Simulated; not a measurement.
# BrI2NLi6, a composed functional: a self-consistent calculation at fixed positions

Program: an electronic-structure code (development build), plane waves with its own PAW datasets. The cell is a slab in vacuum. It was generated, and needn't be a real material.

## Input

Lengths are in Å, energies in eV and positions fractional. Keys for the starting density, mixing and convergence are left out.

```yaml
crystal:
  lattice:
    - [6.729231, 0.0, 0.0]
    - [-3.268006, 5.630657, 0.0]
    - [0.0, 0.0, 21.61840996]
  atoms:
    - { symbol: Br, position: [0.787532, 0.156762, 0.53624723] }
    - { symbol: I, position: [0.103442, 0.869171, 0.46739595] }
    - { symbol: I, position: [0.449588, 0.551401, 0.5907218] }
    - { symbol: "N", position: [0.459314, 0.49239, 0.3931834] }
    - { symbol: Li, position: [0.324356, 0.951152, 0.6068166] }
    - { symbol: Li, position: [0.022903, 0.971928, 0.60129075] }
    - { symbol: Li, position: [0.211014, 0.366162, 0.45425794] }
    - { symbol: Li, position: [0.55915, 0.3915, 0.44500492] }
    - { symbol: Li, position: [0.551717, 0.78182, 0.45641296] }
    - { symbol: Li, position: [0.074229, 0.615333, 0.60326166] }
kpoints:
  mp_grid: { grid: [3, 3, 1], shift: [0.0, 0.5, 0.0] }
magnetization:
  spin_polarized: false
scf:
  occupations: { method: fermi_dirac }
  lower_state_search: "off"
hamiltonian:
  pseudopotentials: { kind: paw }
  xc: { exchange: { b88: 0.49, pbe: 0.51 }, correlation: lda }
efield:
  axis: 3
  dipole_correction: true
basis:
  ecutwfc: 420
```

## Result

- Free energy: -19635.6725 eV per cell, -1963.5673 eV per atom (its zero depends on the PAW datasets)
- Energy extrapolated to zero smearing: -19635.4842 eV per cell
- Valence electrons: 64
- k-points at the start of the run: 5
- Spin: not polarised

Electrons near each atom are the smooth valence density's integral over a sphere (radii in Å: Br 1.40, I 1.40, N 1.02, Li 1.40). The spheres may overlap, only waves up to 11 Å⁻¹ are summed, and the values aren't ionic charges.

| Atom | Electrons |
|---|---|
| Br 1 | 6.12 |
| I 2 | 15.11 |
| I 3 | 15.14 |
| N 4 | 4.55 |
| Li 5 | 2.54 |
| Li 6 | 2.52 |
| Li 7 | 2.80 |
| Li 8 | 3.60 |
| Li 9 | 2.57 |
| Li 10 | 2.57 |

Long-wave Fourier components of the smooth valence density, as its integral over the cell times exp(-iG·r), in electrons:

| h k l | d, Å | Re | Im |
|---|---|---|---|
| 0 0 1 | 21.618 | -56.6 | 6.72 |
| 0 0 2 | 10.809 | 37.6 | -9.63 |
| 0 0 3 | 7.206 | -14.7 | 7.03 |
| 1 0 0 | 5.820 | -6.06 | -13.6 |
| 1 -1 0 | 5.733 | 15.3 | -1.72 |
| 0 1 0 | 5.631 | -5.79 | 12.4 |
| 1 0 1 | 5.620 | 4.36 | 8.45 |
| 1 0 -1 | 5.620 | 2.81 | 14.9 |
| 1 -1 1 | 5.541 | -18.0 | 2.64 |
| 1 -1 -1 | 5.541 | -7.20 | 2.21 |
| 0 1 1 | 5.449 | 1.68 | -13.9 |
| 0 1 -1 | 5.449 | 4.86 | -8.00 |
| 0 0 4 | 5.405 | -4.00 | 0.14 |
| 1 0 2 | 5.124 | 2.43 | -0.68 |

This state isn't known to be the ground state.
